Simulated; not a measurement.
# Au4Pb2P4, r2SCAN: a self-consistent calculation at fixed positions

Program: an electronic-structure code (development build), plane waves with its own PAW datasets. The cell is a crystal's, with a point defect. It was generated, and needn't be a real material.

## Input

Lengths are in Å, energies in eV and positions fractional. Keys for the starting density, mixing and convergence are left out.

```yaml
crystal:
  lattice:
    - [3.281715, -0.009146, 0.000583]
    - [1.656925, -5.668162, 0.025523]
    - [-0.00202, 0.049784, -11.224045]
  atoms:
    - { symbol: Au, position: [0.249828, 0.539361, 0.748602] }
    - { symbol: Au, position: [0.785492, 0.453832, 0.255732] }
    - { symbol: Au, position: [0.988746, 0.01033, 0.002516] }
    - { symbol: Pb, position: [0.953158, 0.004629, 0.48885] }
    - { symbol: Pb, position: [0.452838, 0.048026, 0.747881] }
    - { symbol: Au, position: [0.572239, 0.940532, 0.262577] }
    - { symbol: P, position: [0.218447, 0.589577, 0.963554] }
    - { symbol: P, position: [0.779841, 0.409099, 0.454381] }
    - { symbol: P, position: [0.770506, 0.418904, 0.049648] }
    - { symbol: P, position: [0.242828, 0.607397, 0.532978] }
kpoints:
  mp_grid: { grid: [6, 3, 2], shift: [0.5, 0.0, 0.5] }
magnetization:
  spin_polarized: true
scf:
  occupations: { method: fermi_dirac }
hamiltonian:
  pseudopotentials: { kind: paw }
  xc: r2scan
total_charge: 2
basis:
  ecutwfc: 500
```

## Result

- Free energy: -79554.9100 eV per cell, -7955.4910 eV per atom (its zero depends on the PAW datasets)
- Energy extrapolated to zero smearing: -79554.8674 eV per cell
- Valence electrons: 122
- k-points at the start of the run: 18
- Spin: collinear, with every site's spin moment under 0.01 μB

Electrons near each atom are the smooth valence density's integral over a sphere (radii in Å: Au 1.40, Pb 1.40, P 1.39). The spheres may overlap, only waves up to 11 Å⁻¹ are summed, and the values aren't ionic charges.

| Atom | Electrons |
|---|---|
| Au 1 | 17.82 |
| Au 2 | 17.94 |
| Au 3 | 17.79 |
| Pb 4 | 12.25 |
| Pb 5 | 11.84 |
| Au 6 | 17.57 |
| P 7 | 4.91 |
| P 8 | 5.19 |
| P 9 | 5.04 |
| P 10 | 5.01 |

Long-wave Fourier components of the smooth valence density, as its integral over the cell times exp(-iG·r), in electrons:

| h k l | d, Å | Re | Im |
|---|---|---|---|
| 0 0 1 | 11.224 | 2.63 | -6.96 |
| 0 1 0 | 5.663 | 9.90 | 1.04 |
| 0 0 2 | 5.612 | -19.9 | 4.26 |
| 0 1 -1 | 5.074 | 5.39 | 3.94 |
| 0 1 1 | 5.038 | 2.82 | -6.22 |
| 0 1 -2 | 4.004 | 21.6 | -4.44 |
| 0 1 2 | 3.969 | 20.6 | -0.44 |
| 0 0 3 | 3.741 | 10.2 | 0.92 |
| 1 1 0 | 3.157 | 6.90 | 2.62 |
| 1 0 0 | 3.147 | 5.02 | 5.93 |
| 0 1 -3 | 3.134 | 9.05 | -2.22 |
| 0 1 3 | 3.109 | 2.98 | 2.31 |
| 1 1 -1 | 3.041 | 29.0 | -7.09 |
| 1 1 1 | 3.037 | -18.7 | 4.18 |

This state isn't known to be the ground state.
